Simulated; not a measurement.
# CrO2H, PBE0: a self-consistent calculation at fixed positions

Program: an electronic-structure code (development build), plane waves with its own PAW datasets. The cell is strained, with displaced atoms. It was generated, and needn't be a real material.

## Input

Lengths are in Å, energies in eV and positions fractional. Keys for the starting density, mixing and convergence are left out.

```yaml
crystal:
  lattice:
    - [2.986707, 0.081982, -0.007233]
    - [-1.422355, 2.564684, 0.043111]
    - [-0.05822, -1.668466, 4.538944]
  atoms:
    - { symbol: Cr, position: [0.981887, 0.996868, 0.987448], spin: 3.0 }
    - { symbol: O, position: [0.614852, 0.202946, 0.794808] }
    - { symbol: O, position: [0.414416, 0.783236, 0.234675] }
    - { symbol: H, position: [0.523474, 0.987439, 0.47179] }
kpoints:
  mp_grid: { grid: [4, 4, 2], shift: [0, 0, 0] }
magnetization:
  spin_polarized: true
scf:
  occupations: { method: fermi_dirac }
hamiltonian:
  pseudopotentials: { kind: paw }
  xc: pbe0
basis:
  ecutwfc: 420
```

## Result

The hybrid ran on the mesh above. Its free energy and density were then corrected to a 7×7×4 mesh, by adding the change that a PBE run showed between the two meshes.

- Free energy: -4529.5602 eV per cell, -1132.3900 eV per atom (its zero depends on the PAW datasets)
- Valence electrons: 27
- k-points at the start of the run: 20
- Spin: collinear
- Total spin moment of the cell: about 3.0 μB

Electrons near each atom are the smooth valence density's integral over a sphere (radii in Å: Cr 1.40, O 0.95, H 0.66). The spheres may overlap, only waves up to 11 Å⁻¹ are summed, and the values aren't ionic charges. The spin moments are the program's own, from other spheres that don't overlap.

| Atom | Electrons | Spin moment, μB |
|---|---|---|
| Cr 1 | 14.09 | 2.33 |
| O 2 | 5.85 | 0.01 |
| O 3 | 5.86 | 0.00 |
| H 4 | 0.81 | 0.01 |

Long-wave Fourier components of the smooth valence density, as the integral over the cell of the density times exp(-iG·r), in electrons:

| h k l | d, Å | Re | Im |
|---|---|---|---|
| 0 0 1 | 4.564 | 12.6 | 0.57 |
| 1 0 0 | 2.608 | 1.34 | 1.65 |
| 0 1 -1 | 2.542 | 0.66 | -1.45 |
| 1 -1 0 | 2.496 | 1.68 | 1.66 |
| 1 0 -1 | 2.464 | 11.7 | 0.18 |
| 0 1 0 | 2.457 | 10.4 | 0.26 |
| 1 -1 1 | 2.357 | 11.5 | 0.47 |
| 0 0 2 | 2.282 | 1.20 | 2.55 |
| 1 0 1 | 2.107 | 2.49 | 2.27 |
| 1 -1 -1 | 2.054 | 2.26 | 0.19 |
| 0 1 -2 | 2.042 | 3.42 | -1.87 |
| 0 1 1 | 1.915 | 11.7 | 0.25 |
| 1 0 -2 | 1.895 | 11.5 | 0.37 |
| 1 -1 2 | 1.840 | 10.4 | -0.18 |

This state isn't known to be the ground state. The atoms' spin moments are those before the correction to the finer mesh. A hybrid can settle in a wrong state on a partly filled d or f shell, so these values are doubtful.
